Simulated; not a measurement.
# Si2Mg4, PBE: a self-consistent calculation at fixed positions

Program: an electronic-structure code (development build), plane waves with its own PAW datasets. The cell is strained, with displaced atoms. It was generated, and needn't be a real material.

## Input

Lengths are in Å, energies in eV and positions fractional. Keys for the starting density, mixing and convergence are left out.

```yaml
crystal:
  lattice:
    - [-3.126164, 0.017138, 3.1008]
    - [3.123836, 0.008602, 3.098472]
    - [-0.008536, 6.24444, 0.025741]
  atoms:
    - { symbol: Si, position: [0.93705, 0.015083, 0.998594] }
    - { symbol: Si, position: [0.490635, 0.518526, 0.496302] }
    - { symbol: Mg, position: [0.981313, 0.484059, 0.267213] }
    - { symbol: Mg, position: [0.506594, 0.033597, 0.771036] }
    - { symbol: Mg, position: [0.947713, 0.485448, 0.72759] }
    - { symbol: Mg, position: [0.505756, 0.046577, 0.243106] }
kpoints:
  mp_grid: { grid: [4, 4, 3], shift: [0.0, 0.5, 0.0] }
magnetization:
  spin_polarized: false
scf:
  occupations: { method: fermi_dirac }
  lower_state_search: "off"
hamiltonian:
  pseudopotentials: { kind: paw }
  xc: pbe
basis:
  ecutwfc: 420
```

## Result

- Free energy: -8966.8343 eV per cell, -1494.4724 eV per atom (its zero depends on the PAW datasets)
- Energy extrapolated to zero smearing: -8966.8303 eV per cell
- Valence electrons: 48
- k-points at the start of the run: 24
- Spin: not polarised

Electrons near each atom are the smooth valence density's integral over a sphere (radii in Å: Si 1.40, Mg 1.40). The spheres may overlap, only waves up to 11 Å⁻¹ are summed, and the values aren't ionic charges.

| Atom | Electrons |
|---|---|
| Si 1 | 3.46 |
| Si 2 | 3.45 |
| Mg 3 | 9.05 |
| Mg 4 | 9.09 |
| Mg 5 | 9.06 |
| Mg 6 | 9.09 |

Long-wave Fourier components of the smooth valence density, as its integral over the cell times exp(-iG·r), in electrons:

| h k l | d, Å | Re | Im |
|---|---|---|---|
| 0 0 1 | 6.244 | -0.64 | -0.15 |
| 1 0 0 | 4.403 | -0.68 | 5.11 |
| 0 1 0 | 4.400 | -0.45 | -5.66 |
| 1 0 1 | 3.612 | -1.34 | 0.17 |
| 0 1 1 | 3.603 | 6.05 | -0.32 |
| 0 1 -1 | 3.590 | 7.37 | -0.68 |
| 1 0 -1 | 3.585 | 1.81 | 0.69 |
| 1 -1 0 | 3.125 | -25.9 | -4.01 |
| 0 0 2 | 3.122 | -25.5 | 0.90 |
| 1 1 0 | 3.100 | -24.9 | -0.04 |
| 1 -1 1 | 2.798 | 1.26 | 0.52 |
| 1 -1 -1 | 2.792 | -0.51 | 0.25 |
| 1 1 1 | 2.785 | 2.22 | 1.56 |
| 1 1 -1 | 2.767 | -1.40 | 0.84 |

This state isn't known to be the ground state.
